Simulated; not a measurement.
# Sr3As3Na3, PBE: a self-consistent calculation at fixed positions

Program: an electronic-structure code (development build), plane waves with its own PAW datasets. The cell is strained, with displaced atoms. It was generated, and needn't be a real material.

## Input

Lengths are in Å, energies in eV and positions fractional. Keys for the starting density, mixing and convergence are left out.

```yaml
crystal:
  lattice:
    - [4.060905, 6.809678, 0.026454]
    - [-4.075197, 6.817929, -0.101559]
    - [0.07497, -0.025395, 4.835535]
  atoms:
    - { symbol: Sr, position: [0.621988, 0.403125, 0.486374] }
    - { symbol: Sr, position: [0.375451, 0.026584, 0.466789] }
    - { symbol: Sr, position: [0.022463, 0.597789, 0.489259] }
    - { symbol: As, position: [0.021193, 0.031696, 0.558831] }
    - { symbol: As, position: [0.334399, 0.318956, 0.975094] }
    - { symbol: As, position: [0.656944, 0.679069, 0.066499] }
    - { symbol: Na, position: [0.201426, 0.784097, 0.007648] }
    - { symbol: Na, position: [0.78057, 0.990277, 0.960659] }
    - { symbol: Na, position: [0.982005, 0.255444, 0.960681] }
kpoints:
  mp_grid: { grid: [3, 3, 4], shift: [0.0, 0.5, 0.0] }
magnetization:
  spin_polarized: false
scf:
  occupations: { method: fermi_dirac }
  lower_state_search: "off"
hamiltonian:
  pseudopotentials: { kind: paw }
  xc: pbe
basis:
  ecutwfc: 420
```

## Result

- Free energy: -29666.8129 eV per cell, -3296.3125 eV per atom (its zero depends on the PAW datasets)
- Energy extrapolated to zero smearing: -29666.8121 eV per cell
- Valence electrons: 102
- k-points at the start of the run: 19
- Spin: not polarised

Electrons near each atom are the smooth valence density's integral over a sphere (radii in Å: Sr 1.40, As 1.40, Na 1.40). The spheres may overlap, only waves up to 11 Å⁻¹ are summed, and the values aren't ionic charges.

| Atom | Electrons |
|---|---|
| Sr 1 | 7.99 |
| Sr 2 | 8.06 |
| Sr 3 | 7.97 |
| As 4 | 14.13 |
| As 5 | 13.94 |
| As 6 | 13.94 |
| Na 7 | 8.31 |
| Na 8 | 8.31 |
| Na 9 | 8.43 |

Long-wave Fourier components of the smooth valence density, as the integral over the cell of the density times exp(-iG·r), in electrons:

| h k l | d, Å | Re | Im |
|---|---|---|---|
| 0 1 0 | 6.989 | 6.18 | -3.87 |
| 1 0 0 | 6.978 | 7.69 | -2.36 |
| 1 1 0 | 6.814 | 3.38 | -4.81 |
| 0 0 1 | 4.833 | 14.6 | 2.33 |
| 1 -1 0 | 4.067 | 22.5 | -1.83 |
| 0 1 -1 | 4.037 | -17.0 | -3.96 |
| 1 0 1 | 4.014 | -6.46 | 11.0 |
| 1 2 0 | 3.969 | 18.3 | -2.08 |
| 2 1 0 | 3.963 | 25.3 | -0.01 |
| 1 1 -1 | 3.962 | -5.99 | -1.55 |
| 1 0 -1 | 3.934 | -13.0 | -6.83 |
| 1 1 1 | 3.922 | -15.4 | 11.1 |
| 0 1 1 | 3.917 | 0.54 | 9.46 |
| 0 2 0 | 3.495 | -1.44 | -2.03 |

This state isn't known to be the ground state.
